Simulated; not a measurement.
# Te2Rh2, PBE: a self-consistent calculation at fixed positions

Program: an electronic-structure code (development build), plane waves with its own PAW datasets. The cell is a known structure type with other elements put in, at an estimated volume. It was generated, and needn't be a real material.

## Input

Lengths are in Å, energies in eV and positions fractional. Keys for the starting density, mixing and convergence are left out.

```yaml
crystal:
  lattice:
    - [4.07194839, 0.0, 0.0]
    - [-2.0359737, 3.52641345, 0.0]
    - [0.0, 0.0, 5.58745894]
  atoms:
    - { symbol: Te, position: [0.3333, 0.6667, 0.25] }
    - { symbol: Te, position: [0.6666, 0.3333, 0.75] }
    - { symbol: Rh, position: [0.0, 0.0, 0.0], spin: 1, spin_axis: [0.64271, 0.01159, -0.76603] }
    - { symbol: Rh, position: [0.0, 0.0, 0.5], spin: 1, spin_axis: [0.96787, 0.14144, 0.2079] }
kpoints:
  mp_grid: { grid: [5, 5, 3], shift: [0.0, 0.0, 0.0] }
magnetization:
  noncollinear: true
  spin_orbit: false
scf:
  occupations: { method: fermi_dirac }
hamiltonian:
  pseudopotentials: { kind: paw }
  xc: pbe
basis:
  ecutwfc: 420
```

## Result

- Free energy: -26766.8811 eV per cell, -6691.7203 eV per atom (its zero depends on the PAW datasets)
- Energy extrapolated to zero smearing: -26766.8256 eV per cell
- Valence electrons: 66
- k-points at the start of the run: 18
- Spin: spinor wavefunctions, with every site's spin moment under 0.01 μB

Electrons near each atom are the smooth valence density's integral over a sphere (radii in Å: Te 1.40, Rh 1.40). The spheres may overlap, only waves up to 11 Å⁻¹ are summed, and the values aren't ionic charges.

| Atom | Electrons |
|---|---|
| Te 1 | 14.16 |
| Te 2 | 14.16 |
| Rh 3 | 16.37 |
| Rh 4 | 16.37 |

Long-wave Fourier components of the smooth valence density, as its integral over the cell times exp(-iG·r), in electrons:

| h k l | d, Å | Re | Im |
|---|---|---|---|
| 0 1 0 | 3.526 | 13.6 | 0.00 |
| 1 -1 0 | 3.526 | 13.6 | 0.00 |
| 1 0 0 | 3.526 | 13.6 | 0.00 |
| 0 1 1 | 2.982 | 16.1 | 0.00 |
| 0 1 -1 | 2.982 | -16.1 | 0.00 |
| 1 0 1 | 2.982 | -16.1 | -0.01 |
| 1 0 -1 | 2.982 | 16.1 | 0.01 |
| 1 -1 1 | 2.982 | 16.1 | 0.01 |
| 1 -1 -1 | 2.982 | -16.1 | -0.01 |
| 0 0 2 | 2.794 | 2.72 | 0.00 |
| 0 1 2 | 2.190 | 22.0 | 0.00 |
| 0 1 -2 | 2.190 | 22.0 | 0.00 |
| 1 0 2 | 2.190 | 22.0 | 0.00 |
| 1 0 -2 | 2.190 | 22.0 | 0.00 |

This state isn't known to be the ground state.
